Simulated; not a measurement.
# Y3Ga3Mg3, PBE: a self-consistent calculation at fixed positions

Program: an electronic-structure code (development build), plane waves with its own PAW datasets. The cell is strained, with displaced atoms. It was generated, and needn't be a real material.

## Input

Lengths are in Å, energies in eV and positions fractional. Keys for the starting density, mixing and convergence are left out.

```yaml
crystal:
  lattice:
    - [3.175383, 6.05062, 0.224456]
    - [-3.631816, 6.314141, 0.247985]
    - [-0.014309, 0.165879, 4.36854]
  atoms:
    - { symbol: "Y", position: [0.592959, 0.448249, 0.475256] }
    - { symbol: "Y", position: [0.425315, 0.042692, 0.420588] }
    - { symbol: "Y", position: [0.03142, 0.561206, 0.508429] }
    - { symbol: Ga, position: [0.347015, 0.311019, 0.000474] }
    - { symbol: Ga, position: [0.681143, 0.621492, 0.014197] }
    - { symbol: Ga, position: [0.044265, 0.982848, 0.42838] }
    - { symbol: Mg, position: [0.204693, 0.79377, 0.968233] }
    - { symbol: Mg, position: [0.746291, 0.003865, 0.056764] }
    - { symbol: Mg, position: [0.008568, 0.282311, 0.002455] }
kpoints:
  mp_grid: { grid: [3, 3, 4], shift: [0.0, 0.5, 0.0] }
magnetization:
  spin_polarized: false
scf:
  occupations: { method: fermi_dirac }
  lower_state_search: "off"
hamiltonian:
  pseudopotentials: { kind: paw }
  xc: pbe
basis:
  ecutwfc: 420
```

## Result

- Free energy: -28666.3098 eV per cell, -3185.1455 eV per atom (its zero depends on the PAW datasets)
- Energy extrapolated to zero smearing: -28666.2500 eV per cell
- Valence electrons: 102
- k-points at the start of the run: 19
- Spin: not polarised

Electrons near each atom are the smooth valence density's integral over a sphere (radii in Å: Y 1.40, Ga 1.40, Mg 1.40). The spheres may overlap, only waves up to 11 Å⁻¹ are summed, and the values aren't ionic charges.

| Atom | Electrons |
|---|---|
| Y 1 | 9.01 |
| Y 2 | 9.12 |
| Y 3 | 8.97 |
| Ga 4 | 12.49 |
| Ga 5 | 12.36 |
| Ga 6 | 12.25 |
| Mg 7 | 9.23 |
| Mg 8 | 9.28 |
| Mg 9 | 9.40 |

Long-wave Fourier components of the smooth valence density, as its integral over the cell times exp(-iG·r), in electrons:

| h k l | d, Å | Re | Im |
|---|---|---|---|
| 1 1 0 | 6.156 | 0.41 | -2.07 |
| 0 1 0 | 6.146 | 0.23 | -3.77 |
| 1 0 0 | 5.767 | 4.26 | -3.16 |
| 0 0 1 | 4.359 | 14.7 | -11.5 |
| 1 1 1 | 3.692 | -7.45 | -1.10 |
| 1 2 0 | 3.636 | 15.2 | 19.4 |
| 0 1 1 | 3.625 | -7.70 | -11.0 |
| 1 0 1 | 3.535 | -2.03 | 3.55 |
| 0 1 -1 | 3.490 | -3.98 | 5.40 |
| 1 1 -1 | 3.437 | -7.23 | 0.27 |
| 1 0 -1 | 3.423 | -7.88 | 2.75 |
| 2 1 0 | 3.401 | 17.2 | -5.65 |
| 1 -1 0 | 3.396 | 13.2 | -8.48 |
| 2 2 0 | 3.078 | 3.10 | -7.75 |

This state isn't known to be the ground state.
